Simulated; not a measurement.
# F8Li4Cs4, r2SCAN: a self-consistent calculation at fixed positions

Program: an electronic-structure code (development build), plane waves with its own PAW datasets. The cell is a slab in vacuum. It was generated, and needn't be a real material.

## Input

Lengths are in Å, energies in eV and positions fractional. Keys for the starting density, mixing and convergence are left out.

```yaml
crystal:
  lattice:
    - [10.812715, 0.0, 0.0]
    - [-1.624576, 5.852943, 0.0]
    - [0.0, 0.0, 12.256046]
  atoms:
    - { symbol: F, position: [0.899777, 0.181973, 0.173782] }
    - { symbol: F, position: [0.446769, 0.477748, 0.232043] }
    - { symbol: Li, position: [0.792564, 0.882555, 0.188492] }
    - { symbol: Li, position: [0.937955, 0.459766, 0.07978] }
    - { symbol: Li, position: [0.542938, 0.755388, 0.213031] }
    - { symbol: Li, position: [0.391661, 0.183637, 0.304198] }
    - { symbol: Cs, position: [0.173893, 0.567935, 0.305597] }
    - { symbol: Cs, position: [0.61566, 0.287943, 0.030296] }
    - { symbol: Cs, position: [0.177799, 0.10304, 0.100901] }
    - { symbol: Cs, position: [0.730043, 0.356592, 0.362035] }
    - { symbol: F, position: [0.900195, 0.701225, 0.169252] }
    - { symbol: F, position: [0.433441, 0.966599, 0.225276] }
    - { symbol: F, position: [0.661123, 0.826873, 0.106409] }
    - { symbol: F, position: [0.211802, 0.125668, 0.340182] }
    - { symbol: F, position: [0.694143, 0.853792, 0.325031] }
    - { symbol: F, position: [0.100533, 0.562104, 0.05501] }
kpoints:
  mp_grid: { grid: [2, 3, 1], shift: [0.5, 0.5, 0.0] }
magnetization:
  spin_polarized: false
scf:
  occupations: { method: fermi_dirac }
  lower_state_search: "off"
hamiltonian:
  pseudopotentials: { kind: paw }
  xc: r2scan
basis:
  ecutwfc: 500
```

## Result

- Free energy: -30063.2558 eV per cell, -1878.9535 eV per atom (its zero depends on the PAW datasets)
- Energy extrapolated to zero smearing: -30063.2558 eV per cell
- Valence electrons: 104
- k-points at the start of the run: 3
- Spin: not polarised

Electrons near each atom are the smooth valence density's integral over a sphere (radii in Å: F 0.96, Li 1.40, Cs 1.40). The spheres may overlap, only waves up to 11 Å⁻¹ are summed, and the values aren't ionic charges.

| Atom | Electrons |
|---|---|
| F 1 | 6.71 |
| F 2 | 6.73 |
| Li 3 | 4.53 |
| Li 4 | 3.67 |
| Li 5 | 4.13 |
| Li 6 | 3.58 |
| Cs 7 | 6.68 |
| Cs 8 | 6.66 |
| Cs 9 | 6.67 |
| Cs 10 | 6.66 |
| F 11 | 6.71 |
| F 12 | 6.72 |
| F 13 | 6.75 |
| F 14 | 6.70 |
| F 15 | 6.70 |
| F 16 | 6.72 |

Long-wave Fourier components of the smooth valence density, as its integral over the cell times exp(-iG·r), in electrons:

| h k l | d, Å | Re | Im |
|---|---|---|---|
| 0 0 1 | 12.256 | 23.5 | -75.4 |
| 1 0 0 | 10.419 | -1.59 | 6.20 |
| 1 0 1 | 7.938 | 8.39 | 7.28 |
| 1 0 -1 | 7.938 | 2.43 | 0.85 |
| 0 0 2 | 6.128 | -23.6 | -15.8 |
| 0 1 0 | 5.853 | 0.99 | -0.85 |
| 1 -1 0 | 5.809 | 1.44 | 2.04 |
| 1 0 2 | 5.282 | 15.3 | -6.05 |
| 1 0 -2 | 5.282 | 2.35 | 10.7 |
| 0 1 1 | 5.282 | 0.70 | -1.60 |
| 0 1 -1 | 5.282 | -5.18 | 6.86 |
| 1 -1 1 | 5.249 | 1.52 | -4.75 |
| 1 -1 -1 | 5.249 | -8.95 | 6.51 |
| 2 0 0 | 5.209 | -8.26 | -11.2 |

This state isn't known to be the ground state.
